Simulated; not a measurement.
# Zr10Si6, a composed functional: a self-consistent calculation at fixed positions

Program: an electronic-structure code (development build), plane waves with its own PAW datasets. The cell matches entry 1540890 of the Crystallography Open Database, at 1.037 times its volume per atom.

## Input

Lengths are in Å, energies in eV and positions fractional. Keys for the starting density, mixing and convergence are left out.

```yaml
crystal:
  lattice:
    - [7.98219875, 0.0, 0.0]
    - [-3.99109937, 6.9127906, 0.0]
    - [0.0, 0.0, 5.62580023]
  atoms:
    - { symbol: Zr, position: [0.25, 0.0, 0.25] }
    - { symbol: Zr, position: [0.25, 0.25, 0.75] }
    - { symbol: Zr, position: [0.0, 0.25, 0.25] }
    - { symbol: Zr, position: [0.75, 0.0, 0.75] }
    - { symbol: Zr, position: [0.75, 0.75, 0.25] }
    - { symbol: Zr, position: [0.0, 0.75, 0.75] }
    - { symbol: Zr, position: [0.3333, 0.6667, 0.0] }
    - { symbol: Zr, position: [0.6666, 0.3333, 0.5] }
    - { symbol: Zr, position: [0.6667, 0.3333, 0.0] }
    - { symbol: Zr, position: [0.3334, 0.6667, 0.5] }
    - { symbol: Si, position: [0.61, 0.0, 0.25] }
    - { symbol: Si, position: [0.61, 0.61, 0.75] }
    - { symbol: Si, position: [0.0, 0.61, 0.25] }
    - { symbol: Si, position: [0.39, 0.0, 0.75] }
    - { symbol: Si, position: [0.39, 0.39, 0.25] }
    - { symbol: Si, position: [0.0, 0.39, 0.75] }
kpoints:
  mp_grid: { grid: [3, 3, 3], shift: [0.0, 0.0, 0.5] }
magnetization:
  spin_polarized: false
scf:
  occupations: { method: fermi_dirac }
  lower_state_search: "off"
hamiltonian:
  pseudopotentials: { kind: paw }
  xc: { exchange: slater, correlation: none }
basis:
  ecutwfc: 420
```

## Result

- Free energy: -43261.0515 eV per cell, -2703.8157 eV per atom (its zero depends on the PAW datasets)
- Energy extrapolated to zero smearing: -43260.9236 eV per cell
- Valence electrons: 144
- k-points at the start of the run: 10
- Spin: not polarised

Electrons near each atom are the smooth valence density's integral over a sphere (radii in Å: Zr 1.40, Si 1.40). The spheres may overlap, only waves up to 11 Å⁻¹ are summed, and the values aren't ionic charges.

| Atom | Electrons |
|---|---|
| Zr 1 | 9.98 |
| Zr 2 | 9.98 |
| Zr 3 | 9.98 |
| Zr 4 | 9.98 |
| Zr 5 | 9.98 |
| Zr 6 | 9.98 |
| Zr 7 | 10.25 |
| Zr 8 | 10.25 |
| Zr 9 | 10.25 |
| Zr 10 | 10.25 |
| Si 11 | 3.52 |
| Si 12 | 3.51 |
| Si 13 | 3.51 |
| Si 14 | 3.52 |
| Si 15 | 3.51 |
| Si 16 | 3.51 |

Long-wave Fourier components of the smooth valence density, as its integral over the cell times exp(-iG·r), in electrons:

| h k l | d, Å | Re | Im |
|---|---|---|---|
| 0 1 0 | 6.913 | -3.53 | 0.00 |
| 1 0 0 | 6.913 | -3.54 | 0.00 |
| 1 -1 0 | 6.913 | -3.54 | 0.00 |
| 1 1 0 | 3.991 | 10.4 | 0.00 |
| 1 -2 0 | 3.991 | 10.4 | 0.00 |
| 2 -1 0 | 3.991 | 10.4 | 0.00 |
| 0 2 0 | 3.456 | -23.5 | 0.00 |
| 2 0 0 | 3.456 | -23.5 | 0.00 |
| 2 -2 0 | 3.456 | -23.5 | 0.00 |
| 1 1 1 | 3.255 | -19.5 | 0.00 |
| 1 1 -1 | 3.255 | 19.5 | 0.00 |
| 1 -2 1 | 3.255 | -19.5 | 0.00 |
| 1 -2 -1 | 3.255 | 19.5 | 0.00 |
| 2 -1 1 | 3.255 | 19.5 | 0.00 |

This state isn't known to be the ground state.
